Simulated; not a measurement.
# Sn2Sc2Pd4, PBEsol: a self-consistent calculation at fixed positions

Program: an electronic-structure code (development build), plane waves with its own PAW datasets. The cell is a slab in vacuum. It was generated, and needn't be a real material.

## Input

Lengths are in Å, energies in eV and positions fractional. Keys for the starting density, mixing and convergence are left out.

```yaml
crystal:
  lattice:
    - [4.572037, 0.0, 0.0]
    - [2.239117, 3.960637, 0.0]
    - [0.0, 0.0, 18.272798]
  atoms:
    - { symbol: Sn, position: [0.804058, 0.76941, 0.183838] }
    - { symbol: Sn, position: [0.15446, 0.094302, 0.383379] }
    - { symbol: Sc, position: [0.19639, 0.058084, 0.082155] }
    - { symbol: Sc, position: [0.460314, 0.441245, 0.271194] }
    - { symbol: Pd, position: [0.452236, 0.422872, 0.115328], spin: 1, spin_axis: [0.0, 0.0, 1.0] }
    - { symbol: Pd, position: [0.766412, 0.773804, 0.325763], spin: 1, spin_axis: [0.0, 0.0, 1.0] }
    - { symbol: Pd, position: [0.756165, 0.838464, 0.037211], spin: 1, spin_axis: [0.0, 0.0, 1.0] }
    - { symbol: Pd, position: [0.121267, 0.173252, 0.238237], spin: 1, spin_axis: [0.0, 0.0, 1.0] }
kpoints:
  mp_grid: { grid: [5, 5, 1], shift: [0.5, 0.0, 0.0] }
magnetization:
  noncollinear: true
  spin_orbit: false
scf:
  occupations: { method: fermi_dirac, width: 0.0467 }
hamiltonian:
  pseudopotentials: { kind: paw }
  xc: pbesol
basis:
  ecutwfc: 420
```

## Result

- Free energy: -43751.5228 eV per cell, -5468.9403 eV per atom (its zero depends on the PAW datasets)
- Energy extrapolated to zero smearing: -43751.5090 eV per cell
- Valence electrons: 122
- k-points at the start of the run: 13
- Spin: spinor wavefunctions, with every site's spin moment under 0.01 μB

Electrons near each atom are the smooth valence density's integral over a sphere (radii in Å: Sn 1.40, Sc 1.40, Pd 1.40). The spheres may overlap, only waves up to 11 Å⁻¹ are summed, and the values aren't ionic charges.

| Atom | Electrons |
|---|---|
| Sn 1 | 12.51 |
| Sn 2 | 12.21 |
| Sc 3 | 9.78 |
| Sc 4 | 9.74 |
| Pd 5 | 17.41 |
| Pd 6 | 17.42 |
| Pd 7 | 17.31 |
| Pd 8 | 17.57 |

Long-wave Fourier components of the smooth valence density, as its integral over the cell times exp(-iG·r), in electrons:

| h k l | d, Å | Re | Im |
|---|---|---|---|
| 0 0 1 | 18.273 | 27.0 | -87.2 |
| 0 0 2 | 9.136 | -21.5 | -16.0 |
| 0 0 3 | 6.091 | 15.0 | -12.3 |
| 0 0 4 | 4.568 | -4.58 | -23.8 |
| 1 0 0 | 3.980 | 2.62 | 6.13 |
| 0 1 0 | 3.961 | 12.9 | 5.56 |
| 1 1 0 | 3.939 | -21.7 | -0.89 |
| 1 0 1 | 3.889 | -8.14 | 3.89 |
| 1 0 -1 | 3.889 | -9.91 | 10.4 |
| 0 1 1 | 3.871 | -1.43 | 0.56 |
| 0 1 -1 | 3.871 | -0.70 | 10.2 |
| 1 1 1 | 3.851 | -6.32 | 27.9 |
| 1 1 -1 | 3.851 | 1.28 | 0.32 |
| 0 0 5 | 3.655 | -5.40 | -9.36 |

This state isn't known to be the ground state.
